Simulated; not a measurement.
# Cs2Gd2Co2Ni6, PBE: a self-consistent calculation at fixed positions

Program: an electronic-structure code (development build), plane waves with its own PAW datasets. The cell is a known structure type with other elements put in, then strained and with its atoms displaced. It was generated, and needn't be a real material.

## Input

Lengths are in Å, energies in eV and positions fractional. Keys for the starting density, mixing and convergence are left out.

```yaml
crystal:
  lattice:
    - [3.686584, 0.010053, -0.021342]
    - [1.824281, -7.089684, 0.024597]
    - [0.056364, 0.049256, -9.808202]
  atoms:
    - { symbol: Cs, position: [0.747806, 0.522195, 0.753763] }
    - { symbol: Cs, position: [0.252783, 0.473104, 0.25432] }
    - { symbol: Gd, position: [0.986252, 0.996712, 0.004348] }
    - { symbol: Gd, position: [0.999988, 0.004929, 0.502828] }
    - { symbol: Co, position: [0.460022, 0.079973, 0.75389] }
    - { symbol: Co, position: [0.560947, 0.91648, 0.252405] }
    - { symbol: Ni, position: [0.398209, 0.240284, 0.936359] }
    - { symbol: Ni, position: [0.620334, 0.754671, 0.453145] }
    - { symbol: Ni, position: [0.618894, 0.761442, 0.056829] }
    - { symbol: Ni, position: [0.380492, 0.246081, 0.553882] }
    - { symbol: Ni, position: [0.063303, 0.894473, 0.750741] }
    - { symbol: Ni, position: [0.956437, 0.103562, 0.249303] }
kpoints:
  mp_grid: { grid: [5, 3, 2], shift: [0.5, 0.0, 0.5] }
magnetization:
  spin_polarized: false
scf:
  occupations: { method: fermi_dirac }
  lower_state_search: "off"
hamiltonian:
  pseudopotentials: { kind: paw }
  xc: pbe
basis:
  ecutwfc: 420
```

## Result

- Free energy: -75273.8479 eV per cell, -6272.8207 eV per atom (its zero depends on the PAW datasets)
- Energy extrapolated to zero smearing: -75272.7609 eV per cell
- Valence electrons: 196
- k-points at the start of the run: 15
- Spin: not polarised

Electrons near each atom are the smooth valence density's integral over a sphere (radii in Å: Cs 1.40, Gd 1.40, Co 1.39, Ni 1.38). The spheres may overlap, only waves up to 11 Å⁻¹ are summed, and the values aren't ionic charges.

| Atom | Electrons |
|---|---|
| Cs 1 | 6.71 |
| Cs 2 | 6.71 |
| Gd 3 | 16.27 |
| Gd 4 | 16.25 |
| Co 5 | 16.91 |
| Co 6 | 16.82 |
| Ni 7 | 17.66 |
| Ni 8 | 17.51 |
| Ni 9 | 17.62 |
| Ni 10 | 17.55 |
| Ni 11 | 17.70 |
| Ni 12 | 17.72 |

Long-wave Fourier components of the smooth valence density, as its integral over the cell times exp(-iG·r), in electrons:

| h k l | d, Å | Re | Im |
|---|---|---|---|
| 0 0 1 | 9.807 | -0.46 | 1.26 |
| 0 1 0 | 7.094 | 76.0 | 0.09 |
| 0 1 -1 | 5.776 | -14.2 | 0.72 |
| 0 1 1 | 5.721 | 17.1 | 0.40 |
| 0 0 2 | 4.904 | 4.10 | 0.34 |
| 0 1 -2 | 4.053 | -14.3 | 1.96 |
| 0 1 2 | 4.015 | -8.75 | 0.57 |
| 1 0 0 | 3.572 | -18.3 | 2.31 |
| 1 1 0 | 3.563 | -16.9 | 2.12 |
| 0 2 0 | 3.547 | -5.24 | 0.83 |
| 1 0 1 | 3.372 | 22.5 | -0.38 |
| 1 1 1 | 3.358 | -20.1 | 2.91 |
| 0 2 -1 | 3.346 | 1.78 | 1.94 |
| 1 0 -1 | 3.342 | -23.8 | 4.55 |

This state isn't known to be the ground state.
